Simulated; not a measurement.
# S2NaCr, PBE: a self-consistent calculation at fixed positions

Program: an electronic-structure code (development build), plane waves with its own PAW datasets. The cell is a crystal's, with a point defect. It was generated, and needn't be a real material.

## Input

Lengths are in Å, energies in eV and positions fractional. Keys for the starting density, mixing and convergence are left out.

```yaml
crystal:
  lattice:
    - [3.556019, 0.032731, 0.032647]
    - [-1.749664, 3.107968, 0.009978]
    - [-1.708546, 1.08091, 6.310507]
  atoms:
    - { symbol: S, position: [0.458099, 0.471241, 0.506133], spin: 0.0 }
    - { symbol: Na, position: [0.217384, 0.696036, 0.774672], spin: 0.0 }
    - { symbol: S, position: [0.796377, 0.316828, 0.225764], spin: 0.0 }
    - { symbol: Cr, position: [0.025406, 0.02258, 0.984545], spin: 3.0 }
kpoints:
  mp_grid: { grid: [6, 6, 3], shift: [0.5, 0.0, 0.0] }
magnetization:
  spin_polarized: true
scf:
  occupations: { method: fermi_dirac }
hamiltonian:
  pseudopotentials: { kind: paw }
  xc: pbe
basis:
  ecutwfc: 420
```

## Result

- Free energy: -6665.4691 eV per cell, -1666.3673 eV per atom (its zero depends on the PAW datasets)
- Energy extrapolated to zero smearing: -6665.4284 eV per cell
- Valence electrons: 35
- k-points at the start of the run: 54
- Spin: collinear
- Total spin moment of the cell: about 3.4 μB

Electrons near each atom are the smooth valence density's integral over a sphere (radii in Å: S 1.32, Na 1.40, Cr 1.40). The spheres may overlap, only waves up to 11 Å⁻¹ are summed, and the values aren't ionic charges. The spin moments are the program's own, from other spheres that don't overlap.

| Atom | Electrons | Spin moment, μB |
|---|---|---|
| S 1 | 5.12 | -0.26 |
| Na 2 | 8.72 | 0.04 |
| S 3 | 5.17 | -0.25 |
| Cr 4 | 13.08 | 3.24 |

Long-wave Fourier components of the smooth valence density, as the integral over the cell of the density times exp(-iG·r), in electrons:

| h k l | d, Å | Re | Im |
|---|---|---|---|
| 0 0 1 | 6.317 | 9.44 | 4.57 |
| 0 0 2 | 3.158 | 3.31 | 2.60 |
| 1 0 0 | 3.085 | 8.89 | -6.18 |
| 0 1 0 | 3.074 | 3.48 | 2.05 |
| 1 -1 -1 | 3.023 | 6.55 | 2.62 |
| 0 1 1 | 2.982 | 2.92 | -0.68 |
| 1 0 -1 | 2.937 | 2.99 | -2.75 |
| 1 -1 0 | 2.924 | 2.78 | 0.51 |
| 1 0 1 | 2.632 | 18.8 | -0.04 |
| 0 1 -1 | 2.588 | 17.0 | 0.32 |
| 1 -1 -2 | 2.565 | 17.9 | -0.73 |
| 0 1 2 | 2.431 | 6.78 | -4.13 |
| 1 -1 1 | 2.393 | 4.26 | -3.69 |
| 1 0 -2 | 2.377 | 2.29 | 0.73 |

This state isn't known to be the ground state.
